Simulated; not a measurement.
# SnTl2Cl6, a composed functional: a self-consistent calculation at fixed positions

Program: an electronic-structure code (development build), plane waves with its own PAW datasets. The cell is a slab in vacuum. It was generated, and needn't be a real material.

## Input

Lengths are in Å, energies in eV and positions fractional. Keys for the starting density, mixing and convergence are left out.

```yaml
crystal:
  lattice:
    - [7.034213, 0.0, 0.0]
    - [3.533486, 6.195892, 0.0]
    - [0.0, 0.0, 19.89107705]
  atoms:
    - { symbol: Sn, position: [0.156559, 0.176273, 0.49619474] }
    - { symbol: Tl, position: [0.492317, 0.511727, 0.57267271] }
    - { symbol: Tl, position: [0.822358, 0.845013, 0.43078584] }
    - { symbol: Cl, position: [0.322402, 0.333725, 0.42732729] }
    - { symbol: Cl, position: [0.995007, 0.49938, 0.56744393] }
    - { symbol: Cl, position: [0.007929, 0.004635, 0.56746794] }
    - { symbol: Cl, position: [0.30012, 0.863733, 0.42831867] }
    - { symbol: Cl, position: [0.47639, 0.017235, 0.56738603] }
    - { symbol: Cl, position: [0.837287, 0.336892, 0.43049422] }
kpoints:
  mp_grid: { grid: [3, 3, 1], shift: [0.5, 0.5, 0.0] }
magnetization:
  spin_polarized: false
scf:
  occupations: { method: fermi_dirac, width: 0.0872 }
  lower_state_search: "off"
hamiltonian:
  pseudopotentials: { kind: paw }
  xc: { exchange: rpbe, correlation: pbe }
efield:
  axis: 3
  dipole_correction: true
basis:
  ecutwfc: 420
```

## Result

- Free energy: -35459.7650 eV per cell, -3939.9739 eV per atom (its zero depends on the PAW datasets)
- Energy extrapolated to zero smearing: -35459.7650 eV per cell
- Valence electrons: 82
- k-points at the start of the run: 5
- Spin: not polarised

Electrons near each atom are the smooth valence density's integral over a sphere (radii in Å: Sn 1.40, Tl 1.40, Cl 1.28). The spheres may overlap, only waves up to 11 Å⁻¹ are summed, and the values aren't ionic charges.

| Atom | Electrons |
|---|---|
| Sn 1 | 12.41 |
| Tl 2 | 11.07 |
| Tl 3 | 11.08 |
| Cl 4 | 6.24 |
| Cl 5 | 6.23 |
| Cl 6 | 6.24 |
| Cl 7 | 6.27 |
| Cl 8 | 6.24 |
| Cl 9 | 6.27 |

Long-wave Fourier components of the smooth valence density, as its integral over the cell times exp(-iG·r), in electrons:

| h k l | d, Å | Re | Im |
|---|---|---|---|
| 0 0 1 | 19.891 | -74.3 | -0.54 |
| 0 0 2 | 9.945 | 53.7 | 0.90 |
| 0 0 3 | 6.630 | -26.7 | -1.01 |
| 0 1 0 | 6.196 | 4.42 | -7.57 |
| 1 1 0 | 6.124 | -4.01 | -7.62 |
| 1 0 0 | 6.110 | 5.26 | -7.70 |
| 0 1 1 | 5.916 | -3.58 | 3.79 |
| 0 1 -1 | 5.916 | -5.52 | 11.6 |
| 1 1 1 | 5.853 | 6.05 | 11.2 |
| 1 1 -1 | 5.853 | 2.38 | 4.22 |
| 1 0 1 | 5.841 | -3.72 | 4.05 |
| 1 0 -1 | 5.841 | -7.15 | 11.3 |
| 0 1 2 | 5.259 | 3.15 | -1.26 |
| 0 1 -2 | 5.259 | 6.56 | -14.8 |

This state isn't known to be the ground state.
